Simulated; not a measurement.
# C8Tb4, a composed functional: a self-consistent calculation at fixed positions

Program: an electronic-structure code (development build), plane waves with its own PAW datasets. The cell is strained, with displaced atoms. It was generated, and needn't be a real material.

## Input

Lengths are in Å, energies in eV and positions fractional. Keys for the starting density, mixing and convergence are left out.

```yaml
crystal:
  lattice:
    - [1.903379, 5.779906, 3.300663]
    - [5.141959, -1.625748, 3.102429]
    - [1.750216, 1.833255, -3.043864]
  atoms:
    - { symbol: C, position: [0.197165, 0.106717, 0.507081] }
    - { symbol: C, position: [0.194932, 0.595353, 0.009084] }
    - { symbol: C, position: [0.695207, 0.350901, 0.2508] }
    - { symbol: C, position: [0.694939, 0.850961, 0.748951] }
    - { symbol: C, position: [0.303339, 0.148841, 0.232324] }
    - { symbol: C, position: [0.304138, 0.654062, 0.73608] }
    - { symbol: C, position: [0.804486, 0.403001, 0.997518] }
    - { symbol: C, position: [0.798765, 0.897646, 0.500659] }
    - { symbol: Tb, position: [0.00318, 0.999092, 0.002394] }
    - { symbol: Tb, position: [0.005751, 0.500235, 0.501746] }
    - { symbol: Tb, position: [0.498368, 0.244182, 0.748453] }
    - { symbol: Tb, position: [0.498086, 0.743173, 0.248528] }
kpoints:
  mp_grid: { grid: [3, 3, 5], shift: [0.0, 0.5, 0.0] }
magnetization:
  spin_polarized: false
scf:
  occupations: { method: fermi_dirac }
  lower_state_search: "off"
hamiltonian:
  pseudopotentials: { kind: paw }
  xc: { exchange: { pbe: 0.26, rpw86: 0.74 }, correlation: lyp }
basis:
  ecutwfc: 420
```

## Result

- Free energy: -41944.6268 eV per cell, -3495.3856 eV per atom (its zero depends on the PAW datasets)
- Energy extrapolated to zero smearing: -41944.1243 eV per cell
- Valence electrons: 108
- k-points at the start of the run: 23
- Spin: not polarised

Electrons near each atom are the smooth valence density's integral over a sphere (radii in Å: C 1.06, Tb 1.40). The spheres may overlap, only waves up to 11 Å⁻¹ are summed, and the values aren't ionic charges.

| Atom | Electrons |
|---|---|
| C 1 | 4.25 |
| C 2 | 4.14 |
| C 3 | 4.29 |
| C 4 | 4.42 |
| C 5 | 4.25 |
| C 6 | 4.14 |
| C 7 | 4.29 |
| C 8 | 4.42 |
| Tb 9 | 16.94 |
| Tb 10 | 16.97 |
| Tb 11 | 16.96 |
| Tb 12 | 16.97 |

Long-wave Fourier components of the smooth valence density, as its integral over the cell times exp(-iG·r), in electrons:

| h k l | d, Å | Re | Im |
|---|---|---|---|
| 1 0 0 | 6.595 | -0.15 | -1.31 |
| 0 1 0 | 5.929 | -0.24 | 0.08 |
| 1 1 0 | 5.162 | -0.34 | 0.26 |
| 1 -1 0 | 3.912 | 0.09 | 0.23 |
| 0 0 1 | 3.856 | 0.03 | -0.02 |
| 1 0 1 | 3.631 | 0.03 | 0.02 |
| 0 1 -1 | 3.539 | 0.15 | -1.13 |
| 2 0 0 | 3.297 | 33.3 | -1.03 |
| 2 1 0 | 3.286 | -0.26 | 0.48 |
| 1 -1 1 | 3.126 | 31.9 | -1.91 |
| 1 1 -1 | 3.111 | 51.9 | 0.64 |
| 1 0 -1 | 3.091 | 0.21 | 0.15 |
| 1 1 1 | 3.068 | -0.05 | -2.64 |
| 1 2 0 | 3.029 | 31.4 | 1.67 |

This state isn't known to be the ground state.
